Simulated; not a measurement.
# Au2Zr, HSE06 with spin-orbit coupling: a self-consistent calculation at fixed positions

Program: an electronic-structure code (development build), plane waves with its own PAW datasets. The cell is a crystal's, with a point defect. It was generated, and needn't be a real material.

## Input

Lengths are in Å, energies in eV and positions fractional. Keys for the starting density, mixing and convergence are left out.

```yaml
crystal:
  lattice:
    - [-0.041098, 3.562664, 1.5e-05]
    - [3.614741, -0.041098, -0.021914]
    - [1.813611, 1.760764, -4.349437]
  atoms:
    - { symbol: Au, position: [0.319826, 0.302521, 0.36488] }
    - { symbol: Au, position: [0.70244, 0.684506, 0.647666] }
    - { symbol: Zr, position: [0.962548, 0.979549, 0.060688] }
kpoints:
  mp_grid: { grid: [3, 3, 3], shift: [0, 0, 0] }
magnetization:
  noncollinear: true
  spin_orbit: true
scf:
  occupations: { method: fermi_dirac, width: 0.0579 }
hamiltonian:
  pseudopotentials: { kind: paw_fr }
  xc: hse06
basis:
  ecutwfc: 420
```

## Result

The hybrid ran on the mesh above. Its free energy and density were then corrected to a 6×5×4 mesh, by adding the change that a PBE run showed between the two meshes.

- Free energy: -30517.8645 eV per cell, -10172.6215 eV per atom (its zero depends on the PAW datasets)
- Valence electrons: 50
- k-points at the start of the run: 14
- Spin: spinor wavefunctions, with every site's spin moment under 0.01 μB

Electrons near each atom are the smooth valence density's integral over a sphere (radii in Å: Au 1.40, Zr 1.40). The spheres may overlap, only waves up to 11 Å⁻¹ are summed, and the values aren't ionic charges.

| Atom | Electrons |
|---|---|
| Au 1 | 18.07 |
| Au 2 | 18.03 |
| Zr 3 | 9.98 |

Long-wave Fourier components of the smooth valence density, as its integral over the cell times exp(-iG·r), in electrons:

| h k l | d, Å | Re | Im |
|---|---|---|---|
| 0 0 1 | 4.338 | -11.2 | -2.35 |
| 0 1 1 | 3.351 | -6.32 | -1.70 |
| 0 1 0 | 3.322 | -2.76 | 0.47 |
| 1 0 1 | 3.295 | -6.11 | 0.42 |
| 1 0 0 | 3.295 | -2.82 | 2.18 |
| 1 -1 0 | 2.566 | 24.5 | -1.71 |
| 1 1 1 | 2.508 | 23.7 | -1.40 |
| 0 1 2 | 2.272 | 20.0 | -2.93 |
| 1 0 2 | 2.245 | 19.7 | -4.35 |
| 1 0 -1 | 2.245 | 19.1 | 1.70 |
| 0 1 -1 | 2.245 | 19.3 | 3.12 |
| 1 -1 -1 | 2.217 | -7.00 | 2.57 |
| 1 -1 1 | 2.201 | -6.51 | 0.48 |
| 1 1 2 | 2.180 | -4.71 | -0.58 |

This state isn't known to be the ground state.
